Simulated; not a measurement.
# GeAs, a composed functional: a self-consistent calculation at fixed positions

Program: an electronic-structure code (development build), plane waves with its own PAW datasets. The cell is a known structure type with other elements put in, then strained and with its atoms displaced. It was generated, and needn't be a real material.

## Input

Lengths are in Å, energies in eV and positions fractional. Keys for the starting density, mixing and convergence are left out.

```yaml
crystal:
  lattice:
    - [0.001779, 2.747707, 2.747394]
    - [2.745444, 0.003169, 2.746004]
    - [2.748735, 2.749608, -0.000122]
  atoms:
    - { symbol: Ge, position: [0.499588, 0.51222, 0.436027] }
    - { symbol: As, position: [0.010783, 0.032772, 0.971549] }
kpoints:
  mp_grid: { grid: [6, 6, 6], shift: [0.5, 0.5, 0.0] }
magnetization:
  spin_polarized: false
scf:
  occupations: { method: gaussian, width: 0.0397 }
  lower_state_search: "off"
hamiltonian:
  pseudopotentials: { kind: paw }
  xc: { exchange: { rpbe: 0.75, rpw86: 0.25 }, correlation: pbe }
basis:
  ecutwfc: 420
```

## Result

- Free energy: -9175.5081 eV per cell, -4587.7541 eV per atom (its zero depends on the PAW datasets)
- Energy extrapolated to zero smearing: -9175.5076 eV per cell
- Valence electrons: 29
- k-points at the start of the run: 108
- Spin: not polarised

Electrons near each atom are the smooth valence density's integral over a sphere (radii in Å: Ge 1.40, As 1.40). The spheres may overlap, only waves up to 11 Å⁻¹ are summed, and the values aren't ionic charges.

| Atom | Electrons |
|---|---|
| Ge 1 | 12.78 |
| As 2 | 14.01 |

Long-wave Fourier components of the smooth valence density, as its integral over the cell times exp(-iG·r), in electrons:

| h k l | d, Å | Re | Im |
|---|---|---|---|
| 0 0 1 | 3.174 | 1.11 | -2.03 |
| 1 1 1 | 3.173 | 0.96 | -4.19 |
| 1 0 0 | 3.171 | 0.46 | -0.73 |
| 0 1 0 | 3.169 | 0.29 | -1.37 |
| 1 0 1 | 2.747 | 17.8 | 4.63 |
| 1 1 0 | 2.747 | 18.2 | -3.23 |
| 0 1 1 | 2.746 | 18.1 | 2.65 |
| 1 1 2 | 1.944 | 12.2 | 5.33 |
| 2 1 1 | 1.943 | 13.5 | 1.19 |
| 1 0 -1 | 1.943 | 13.2 | -4.45 |
| 0 1 -1 | 1.942 | 12.7 | -5.87 |
| 1 2 1 | 1.942 | 13.5 | -0.28 |
| 1 -1 0 | 1.940 | 13.9 | 1.51 |
| 2 1 2 | 1.657 | 1.17 | -4.07 |

This state isn't known to be the ground state.
